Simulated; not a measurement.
# Tl2F6NaRe, r2SCAN +U: a self-consistent calculation at fixed positions

Program: an electronic-structure code (development build), plane waves with its own PAW datasets. The cell is a known structure type with other elements put in, at an estimated volume. It was generated, and needn't be a real material.

## Input

Lengths are in Å, energies in eV and positions fractional. Keys for the starting density, mixing and convergence are left out.

```yaml
crystal:
  lattice:
    - [0.0, 4.336077, 4.336077]
    - [4.336077, 0.0, 4.336077]
    - [4.336077, 4.336077, 0.0]
  atoms:
    - { symbol: Tl, position: [0.25, 0.25, 0.25], spin: 0.0 }
    - { symbol: Tl, position: [0.75, 0.75, 0.75], spin: 0.0 }
    - { symbol: F, position: [0.765, 0.235, 0.235], spin: 0.0 }
    - { symbol: F, position: [0.235, 0.765, 0.235], spin: 0.0 }
    - { symbol: F, position: [0.235, 0.765, 0.765], spin: 0.0 }
    - { symbol: F, position: [0.765, 0.235, 0.765], spin: 0.0 }
    - { symbol: F, position: [0.235, 0.235, 0.765], spin: 0.0 }
    - { symbol: F, position: [0.765, 0.765, 0.235], spin: 0.0 }
    - { symbol: Na, position: [0.5, 0.5, 0.5], spin: 0.0 }
    - { symbol: Re, position: [0.0, 0.0, 0.0], spin: 2.0 }
kpoints:
  mp_grid: { grid: [4, 4, 4], shift: [0.0, 0.0, 0.0] }
magnetization:
  spin_polarized: true
scf:
  occupations: { method: fermi_dirac }
hamiltonian:
  pseudopotentials: { kind: paw }
  xc: r2scan
  hubbard:
    projectors: all-electron-ortho-atomic
    sites: [{ species: Re, l: d, u: 2.22, j: 0.79 }]
    double_counting: amf
basis:
  ecutwfc: 500
```

## Result

- Free energy: -40150.2595 eV per cell, -4015.0259 eV per atom (its zero depends on the PAW datasets)
- Energy extrapolated to zero smearing: -40150.2583 eV per cell
- Valence electrons: 92
- k-points at the start of the run: 36 (the crystal's symmetry wasn't imposed)
- Spin: collinear, with every site's spin moment under 0.01 μB

Electrons near each atom are the smooth valence density's integral over a sphere (radii in Å: Tl 1.40, F 0.96, Na 1.40, Re 1.40). The spheres may overlap, only waves up to 11 Å⁻¹ are summed, and the values aren't ionic charges.

| Atom | Electrons |
|---|---|
| Tl 1 | 11.08 |
| Tl 2 | 11.08 |
| F 3 | 6.74 |
| F 4 | 6.74 |
| F 5 | 6.74 |
| F 6 | 6.74 |
| F 7 | 6.74 |
| F 8 | 6.74 |
| Na 9 | 8.39 |
| Re 10 | 13.77 |

Eigenvalues of the Hubbard occupation matrices (spin up; spin down):

- Re 10 5d: 0.11 0.23 0.23 0.98 0.99; 0.11 0.23 0.23 0.98 0.99

Long-wave Fourier components of the smooth valence density, as its integral over the cell times exp(-iG·r), in electrons:

| h k l | d, Å | Re | Im |
|---|---|---|---|
| 0 0 1 | 5.007 | 7.47 | 0.00 |
| 0 1 0 | 5.007 | 7.47 | 0.00 |
| 1 0 0 | 5.007 | 7.47 | 0.00 |
| 1 1 1 | 5.007 | 7.47 | 0.00 |
| 0 1 1 | 4.336 | 12.6 | 0.00 |
| 1 0 1 | 4.336 | 12.8 | 0.00 |
| 1 1 0 | 4.336 | 12.6 | 0.00 |
| 1 2 1 | 3.066 | 18.4 | 0.00 |
| 2 1 1 | 3.066 | 18.5 | 0.00 |
| 0 1 -1 | 3.066 | 18.5 | 0.00 |
| 1 0 -1 | 3.066 | 18.4 | 0.00 |
| 1 1 2 | 3.066 | 18.5 | 0.00 |
| 1 -1 0 | 3.066 | 18.5 | 0.00 |
| 0 1 2 | 2.615 | -0.22 | 0.00 |

This state isn't known to be the ground state.
